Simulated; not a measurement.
# Sr4Sn2S8, PBE: a self-consistent calculation at fixed positions

Program: an electronic-structure code (development build), plane waves with its own PAW datasets. The cell is disordered. It was generated, and needn't be a real material.

## Input

Lengths are in Å, energies in eV and positions fractional. Keys for the starting density, mixing and convergence are left out.

```yaml
crystal:
  lattice:
    - [7.935933, -1.104808, 0.717178]
    - [1.587063, 6.732176, 0.624431]
    - [-0.173283, 0.879754, 7.248525]
  atoms:
    - { symbol: Sr, position: [0.260334, 0.364279, 0.757499] }
    - { symbol: Sr, position: [0.769371, 0.650968, 0.055925] }
    - { symbol: Sr, position: [0.886667, 0.205076, 0.556183] }
    - { symbol: Sr, position: [0.305557, 0.897371, 0.414083] }
    - { symbol: Sn, position: [0.921079, 0.744737, 0.448633] }
    - { symbol: Sn, position: [0.613338, 0.595188, 0.650744] }
    - { symbol: S, position: [0.311875, 0.44892, 0.313618] }
    - { symbol: S, position: [0.340024, 0.724031, 0.014436] }
    - { symbol: S, position: [0.522047, 0.320287, 0.076522] }
    - { symbol: S, position: [0.83035, 0.20912, 0.992734] }
    - { symbol: S, position: [0.665468, 0.003689, 0.266836] }
    - { symbol: S, position: [0.060519, 0.923036, 0.079727] }
    - { symbol: S, position: [0.098235, 0.266175, 0.168773] }
    - { symbol: S, position: [0.069731, 0.78657, 0.775556] }
kpoints:
  mp_grid: { grid: [3, 3, 3], shift: [0.0, 0.5, 0.5] }
magnetization:
  spin_polarized: false
scf:
  occupations: { method: fermi_dirac }
  lower_state_search: "off"
hamiltonian:
  pseudopotentials: { kind: paw }
  xc: pbe
basis:
  ecutwfc: 420
```

## Result

- Free energy: -33447.7119 eV per cell, -2389.1223 eV per atom (its zero depends on the PAW datasets)
- Energy extrapolated to zero smearing: -33447.5888 eV per cell
- Valence electrons: 116
- k-points at the start of the run: 14
- Spin: not polarised

Electrons near each atom are the smooth valence density's integral over a sphere (radii in Å: Sr 1.40, Sn 1.40, S 1.32). The spheres may overlap, only waves up to 11 Å⁻¹ are summed, and the values aren't ionic charges.

| Atom | Electrons |
|---|---|
| Sr 1 | 7.96 |
| Sr 2 | 7.98 |
| Sr 3 | 7.97 |
| Sr 4 | 7.99 |
| Sn 5 | 12.18 |
| Sn 6 | 12.16 |
| S 7 | 5.07 |
| S 8 | 5.05 |
| S 9 | 5.10 |
| S 10 | 5.14 |
| S 11 | 5.17 |
| S 12 | 5.14 |
| S 13 | 5.13 |
| S 14 | 5.18 |

Long-wave Fourier components of the smooth valence density, as its integral over the cell times exp(-iG·r), in electrons:

| h k l | d, Å | Re | Im |
|---|---|---|---|
| 1 0 0 | 8.001 | 9.42 | 5.12 |
| 0 0 1 | 7.152 | -5.39 | -4.41 |
| 0 1 0 | 6.774 | -8.32 | 13.0 |
| 0 1 1 | 5.487 | -1.62 | -22.9 |
| 1 1 0 | 5.424 | 7.73 | -0.25 |
| 1 0 1 | 5.411 | -5.11 | -5.40 |
| 1 0 -1 | 5.257 | -2.48 | -0.22 |
| 1 -1 0 | 4.949 | 17.4 | -4.00 |
| 1 1 1 | 4.746 | 10.5 | 7.18 |
| 0 1 -1 | 4.496 | -1.70 | 3.57 |
| 1 -1 -1 | 4.333 | -0.18 | -5.68 |
| 2 0 0 | 4.000 | -6.71 | 6.49 |
| 1 1 -1 | 3.994 | -3.15 | -4.68 |
| 1 -1 1 | 3.849 | -2.44 | 9.33 |

This state isn't known to be the ground state.
